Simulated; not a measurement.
# Ba2YbReO6, a composed functional +U: a self-consistent calculation at fixed positions

Program: an electronic-structure code (development build), plane waves with its own PAW datasets. The cell is strained, with displaced atoms. It was generated, and needn't be a real material.

## Input

Lengths are in Å, energies in eV and positions fractional. Keys for the starting density, mixing and convergence are left out.

```yaml
crystal:
  lattice:
    - [0.049212, 4.210207, 4.262729]
    - [4.239607, -0.066885, 4.378826]
    - [4.172088, 4.258785, 0.000634]
  atoms:
    - { symbol: Ba, position: [0.245361, 0.237145, 0.258447] }
    - { symbol: Ba, position: [0.745277, 0.748187, 0.759112] }
    - { symbol: Yb, position: [0.494663, 0.507794, 0.480517] }
    - { symbol: Re, position: [0.011887, 0.999742, 0.008123] }
    - { symbol: O, position: [0.757141, 0.252611, 0.243378] }
    - { symbol: O, position: [0.259688, 0.753026, 0.243617] }
    - { symbol: O, position: [0.25333, 0.75459, 0.750281] }
    - { symbol: O, position: [0.73908, 0.245975, 0.765611] }
    - { symbol: O, position: [0.269161, 0.254559, 0.742628] }
    - { symbol: O, position: [0.753103, 0.753938, 0.249318] }
kpoints:
  mp_grid: { grid: [4, 4, 4], shift: [0.0, 0.5, 0.0] }
magnetization:
  spin_polarized: false
scf:
  occupations: { method: fermi_dirac, width: 0.1401 }
hamiltonian:
  pseudopotentials: { kind: paw }
  xc:
    exchange: { pbe: { weight: 1.0, kappa: 0.895, mu: 0.2739 } }
    correlation: pbe
  hubbard:
    projectors: all-electron-ortho-atomic
    sites:
      - { species: Re, l: d, u_eff: 3.95 }
      - { species: Yb, l: f, u_eff: 5.5 }
basis:
  ecutwfc: 420
```

## Result

- Free energy: -40263.5988 eV per cell, -4026.3599 eV per atom (its zero depends on the PAW datasets)
- Energy extrapolated to zero smearing: -40263.4431 eV per cell
- Valence electrons: 95
- k-points at the start of the run: 32
- Spin: not polarised

Electrons near each atom are the smooth valence density's integral over a sphere (radii in Å: Ba 1.40, Yb 1.40, Re 1.40, O 0.95). The spheres may overlap, only waves up to 11 Å⁻¹ are summed, and the values aren't ionic charges.

| Atom | Electrons |
|---|---|
| Ba 1 | 7.35 |
| Ba 2 | 7.35 |
| Yb 3 | 22.75 |
| Re 4 | 13.39 |
| O 5 | 5.69 |
| O 6 | 5.71 |
| O 7 | 5.64 |
| O 8 | 5.60 |
| O 9 | 5.64 |
| O 10 | 5.62 |

Eigenvalues of the Hubbard occupation matrices (for one spin):

- Yb 3 4f: 0.77 0.98 0.99 0.99 0.99 0.99 1.00
- Re 4 5d: 0.37 0.40 0.41 0.44 0.85

Long-wave Fourier components of the smooth valence density, as the integral over the cell of the density times exp(-iG·r), in electrons:

| h k l | d, Å | Re | Im |
|---|---|---|---|
| 0 1 0 | 5.009 | -8.09 | 1.01 |
| 1 1 1 | 4.907 | -9.68 | -3.48 |
| 0 0 1 | 4.904 | -7.94 | -3.01 |
| 1 0 0 | 4.832 | -10.0 | -1.46 |
| 1 1 0 | 4.318 | 29.4 | -1.43 |
| 1 0 1 | 4.267 | 29.1 | 1.63 |
| 0 1 1 | 4.180 | 29.4 | 0.73 |
| 0 1 -1 | 3.076 | 22.5 | -1.91 |
| 1 2 1 | 3.045 | 22.6 | 1.69 |
| 2 1 1 | 2.995 | 22.0 | 1.90 |
| 1 -1 0 | 2.992 | 22.2 | 0.33 |
| 1 1 2 | 2.980 | 21.5 | 2.32 |
| 1 0 -1 | 2.963 | 21.8 | 0.55 |
| 1 2 0 | 2.634 | -7.27 | 0.40 |

This state isn't known to be the ground state.
